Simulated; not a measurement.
# Ir4Ge7Tb4Sn, r2SCAN: a self-consistent calculation at fixed positions

Program: an electronic-structure code (development build), plane waves with its own PAW datasets. The cell is a crystal's, with a point defect. It was generated, and needn't be a real material.

## Input

Lengths are in Å, energies in eV and positions fractional. Keys for the starting density, mixing and convergence are left out.

```yaml
crystal:
  lattice:
    - [0.063553, -0.17468, 9.205558]
    - [4.204216, 0.181996, 0.030718]
    - [2.410961, 8.473215, -4.74544]
  atoms:
    - { symbol: Ir, position: [0.416295, 0.360042, 0.305534] }
    - { symbol: Ir, position: [0.107012, 0.657002, 0.698536] }
    - { symbol: Ir, position: [0.603415, 0.647985, 0.708673] }
    - { symbol: Ir, position: [0.882076, 0.375964, 0.284868] }
    - { symbol: Ge, position: [0.658677, 0.230553, 0.594837] }
    - { symbol: Ge, position: [0.054851, 0.795294, 0.408988] }
    - { symbol: Ge, position: [0.34948, 0.816931, 0.391573] }
    - { symbol: Ge, position: [0.946902, 0.193031, 0.58709] }
    - { symbol: Ge, position: [0.569448, 0.406229, 0.150779] }
    - { symbol: Ge, position: [0.446256, 0.532658, 0.862939] }
    - { symbol: Tb, position: [0.255615, 0.993148, 0.002605] }
    - { symbol: Tb, position: [0.751108, 0.95974, 0.019232] }
    - { symbol: Sn, position: [0.069701, 0.404711, 0.14624] }
    - { symbol: Ge, position: [0.917586, 0.604836, 0.84517] }
    - { symbol: Tb, position: [0.711368, 0.820795, 0.414949] }
    - { symbol: Tb, position: [0.289791, 0.19969, 0.572692] }
kpoints:
  mp_grid: { grid: [3, 5, 2], shift: [0.0, 0.5, 0.0] }
magnetization:
  spin_polarized: false
scf:
  occupations: { method: fermi_dirac }
  lower_state_search: standard
hamiltonian:
  pseudopotentials: { kind: paw }
  xc: r2scan
basis:
  ecutwfc: 500
```

## Result

- Free energy: -123770.6076 eV per cell, -7735.6630 eV per atom (its zero depends on the PAW datasets)
- Energy extrapolated to zero smearing: -123770.3567 eV per cell
- Valence electrons: 256
- k-points at the start of the run: 16
- Spin: not polarised

Electrons near each atom are the smooth valence density's integral over a sphere (radii in Å: Ir 1.40, Ge 1.40, Tb 1.40, Sn 1.40). The spheres may overlap, only waves up to 11 Å⁻¹ are summed, and the values aren't ionic charges.

| Atom | Electrons |
|---|---|
| Ir 1 | 16.21 |
| Ir 2 | 16.10 |
| Ir 3 | 16.08 |
| Ir 4 | 16.21 |
| Ge 5 | 13.20 |
| Ge 6 | 13.22 |
| Ge 7 | 13.24 |
| Ge 8 | 13.32 |
| Ge 9 | 13.25 |
| Ge 10 | 13.09 |
| Tb 11 | 16.68 |
| Tb 12 | 16.75 |
| Sn 13 | 12.46 |
| Ge 14 | 13.01 |
| Tb 15 | 16.90 |
| Tb 16 | 16.84 |

Long-wave Fourier components of the smooth valence density, as its integral over the cell times exp(-iG·r), in electrons:

| h k l | d, Å | Re | Im |
|---|---|---|---|
| 0 0 1 | 8.268 | -25.9 | -4.80 |
| 1 0 -1 | 8.176 | -3.84 | -0.81 |
| 1 0 0 | 7.909 | -2.60 | 5.03 |
| 1 0 -2 | 4.811 | -1.43 | 0.25 |
| 1 0 1 | 4.649 | -1.78 | 3.96 |
| 2 0 -1 | 4.600 | -21.5 | 0.19 |
| 0 1 1 | 4.149 | -24.3 | 0.13 |
| 0 0 2 | 4.134 | 4.97 | -1.18 |
| 2 0 -2 | 4.088 | -0.96 | -3.96 |
| 0 1 0 | 3.985 | -18.1 | 2.09 |
| 2 0 0 | 3.955 | -1.63 | 0.97 |
| 1 1 0 | 3.839 | 0.73 | 2.29 |
| 1 -1 -1 | 3.792 | 1.93 | -5.45 |
| 1 -1 -2 | 3.574 | 1.89 | -0.58 |

This state isn't known to be the ground state.
